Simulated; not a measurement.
# LaAu2B2, a composed functional: a self-consistent calculation at fixed positions

Program: an electronic-structure code (development build), plane waves with its own PAW datasets. The cell is a known structure type with other elements put in, at an estimated volume. It was generated, and needn't be a real material.

## Input

Lengths are in Å, energies in eV and positions fractional. Keys for the starting density, mixing and convergence are left out.

```yaml
crystal:
  lattice:
    - [0.0, 4.158214, 0.0]
    - [4.158214, 0.0, 0.0]
    - [2.079107, 2.079107, -4.794655]
  atoms:
    - { symbol: La, position: [0.0, 0.0, 0.0] }
    - { symbol: Au, position: [0.75, 0.25, 0.5] }
    - { symbol: Au, position: [0.25, 0.75, 0.5] }
    - { symbol: B, position: [0.375, 0.375, 0.25] }
    - { symbol: B, position: [0.625, 0.625, 0.75] }
kpoints:
  mp_grid: { grid: [5, 5, 4], shift: [0.5, 0.5, 0.5] }
magnetization:
  spin_polarized: false
scf:
  occupations: { method: fermi_dirac }
  lower_state_search: "off"
hamiltonian:
  pseudopotentials: { kind: paw }
  xc: { exchange: r2scan, correlation: pbe }
basis:
  ecutwfc: 500
```

## Result

- Free energy: -32900.1712 eV per cell, -6580.0342 eV per atom (its zero depends on the PAW datasets)
- Energy extrapolated to zero smearing: -32900.1308 eV per cell
- Valence electrons: 55
- k-points at the start of the run: 30
- Spin: not polarised

Electrons near each atom are the smooth valence density's integral over a sphere (radii in Å: La 1.40, Au 1.40, B 1.15). The spheres may overlap, only waves up to 11 Å⁻¹ are summed, and the values aren't ionic charges.

| Atom | Electrons |
|---|---|
| La 1 | 8.20 |
| Au 2 | 18.06 |
| Au 3 | 18.06 |
| B 4 | 2.48 |
| B 5 | 2.48 |

Long-wave Fourier components of the smooth valence density, as its integral over the cell times exp(-iG·r), in electrons:

| h k l | d, Å | Re | Im |
|---|---|---|---|
| 0 0 1 | 4.795 | -24.0 | 0.00 |
| 0 1 0 | 3.815 | 3.00 | 0.00 |
| 0 1 1 | 3.815 | 3.00 | 0.00 |
| 1 0 0 | 3.815 | 3.00 | 0.00 |
| 1 0 1 | 3.815 | 3.00 | 0.00 |
| 1 1 1 | 2.940 | -16.7 | 0.00 |
| 1 -1 0 | 2.940 | -16.7 | 0.00 |
| 0 1 2 | 2.534 | 4.08 | 0.00 |
| 0 1 -1 | 2.534 | 4.08 | 0.00 |
| 1 0 2 | 2.534 | 4.08 | 0.00 |
| 1 0 -1 | 2.534 | 4.08 | 0.00 |
| 1 1 0 | 2.506 | 22.3 | 0.00 |
| 1 1 2 | 2.506 | 22.3 | 0.00 |
| 1 -1 1 | 2.506 | 22.3 | 0.00 |

This state isn't known to be the ground state.
